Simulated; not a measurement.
# F12Ta2Ag2, PBEsol: a self-consistent calculation at fixed positions

Program: an electronic-structure code (development build), plane waves with its own PAW datasets. The cell is a crystal's, with a point defect. It was generated, and needn't be a real material. It carries a charge of +1 e.

## Input

Lengths are in Å, energies in eV and positions fractional. Keys for the starting density, mixing and convergence are left out.

```yaml
crystal:
  lattice:
    - [5.173056, -0.034679, 0.070216]
    - [-0.034679, 4.884901, 7.5e-05]
    - [0.135024, 0.000144, 9.617371]
  atoms:
    - { symbol: F, position: [0.737893, 0.724535, 0.003038] }
    - { symbol: F, position: [0.287473, 0.730443, 0.50104] }
    - { symbol: F, position: [0.269268, 0.273159, 0.997659] }
    - { symbol: F, position: [0.714887, 0.287118, 0.497903] }
    - { symbol: F, position: [0.816074, 0.182608, 0.135168] }
    - { symbol: F, position: [0.816592, 0.812014, 0.635503] }
    - { symbol: F, position: [0.188326, 0.819936, 0.131139] }
    - { symbol: Ta, position: [0.186703, 0.189328, 0.642803] }
    - { symbol: F, position: [0.806542, 0.822401, 0.351259] }
    - { symbol: F, position: [0.798473, 0.203419, 0.873658] }
    - { symbol: F, position: [0.188698, 0.188207, 0.371891] }
    - { symbol: F, position: [0.164097, 0.80927, 0.85439] }
    - { symbol: Ta, position: [0.996044, 0.006483, 0.998324] }
    - { symbol: F, position: [0.006819, 0.01141, 0.508559] }
    - { symbol: Ag, position: [0.500232, 0.48661, 0.247662] }
    - { symbol: Ag, position: [0.51019, 0.503828, 0.749217] }
kpoints:
  mp_grid: { grid: [4, 4, 2], shift: [0.0, 0.5, 0.5] }
magnetization:
  spin_polarized: false
scf:
  occupations: { method: fermi_dirac }
  lower_state_search: "off"
hamiltonian:
  pseudopotentials: { kind: paw }
  xc: pbesol
total_charge: 1
basis:
  ecutwfc: 420
```

## Result

- Free energy: -44254.7208 eV per cell, -2765.9200 eV per atom (its zero depends on the PAW datasets)
- Energy extrapolated to zero smearing: -44254.5213 eV per cell
- Valence electrons: 147
- k-points at the start of the run: 16
- Spin: not polarised

Electrons near each atom are the smooth valence density's integral over a sphere (radii in Å: F 0.96, Ta 1.40, Ag 1.40). The spheres may overlap, only waves up to 11 Å⁻¹ are summed, and the values aren't ionic charges.

| Atom | Electrons |
|---|---|
| F 1 | 6.71 |
| F 2 | 6.47 |
| F 3 | 6.70 |
| F 4 | 6.45 |
| F 5 | 6.75 |
| F 6 | 6.54 |
| F 7 | 6.71 |
| Ta 8 | 10.79 |
| F 9 | 6.42 |
| F 10 | 6.74 |
| F 11 | 6.48 |
| F 12 | 6.73 |
| Ta 13 | 12.56 |
| F 14 | 6.64 |
| Ag 15 | 17.48 |
| Ag 16 | 17.75 |

Long-wave Fourier components of the smooth valence density, as the integral over the cell of the density times exp(-iG·r), in electrons:

| h k l | d, Å | Re | Im |
|---|---|---|---|
| 0 0 1 | 9.615 | 2.50 | 4.18 |
| 1 0 0 | 5.171 | 0.72 | -1.07 |
| 0 1 0 | 4.885 | 0.26 | -4.57 |
| 0 0 2 | 4.807 | 1.55 | -4.07 |
| 1 0 1 | 4.608 | 6.26 | 4.85 |
| 1 0 -1 | 4.503 | 2.15 | 1.24 |
| 0 1 1 | 4.355 | 2.49 | 1.13 |
| 0 1 -1 | 4.354 | 1.88 | 1.25 |
| 1 -1 0 | 3.576 | 50.7 | -2.78 |
| 1 0 2 | 3.570 | 32.4 | -1.34 |
| 1 1 0 | 3.527 | 46.7 | -1.30 |
| 1 0 -2 | 3.473 | 35.5 | 0.23 |
| 0 1 2 | 3.427 | 33.5 | -2.52 |
| 0 1 -2 | 3.426 | 33.4 | -0.07 |

This state isn't known to be the ground state.
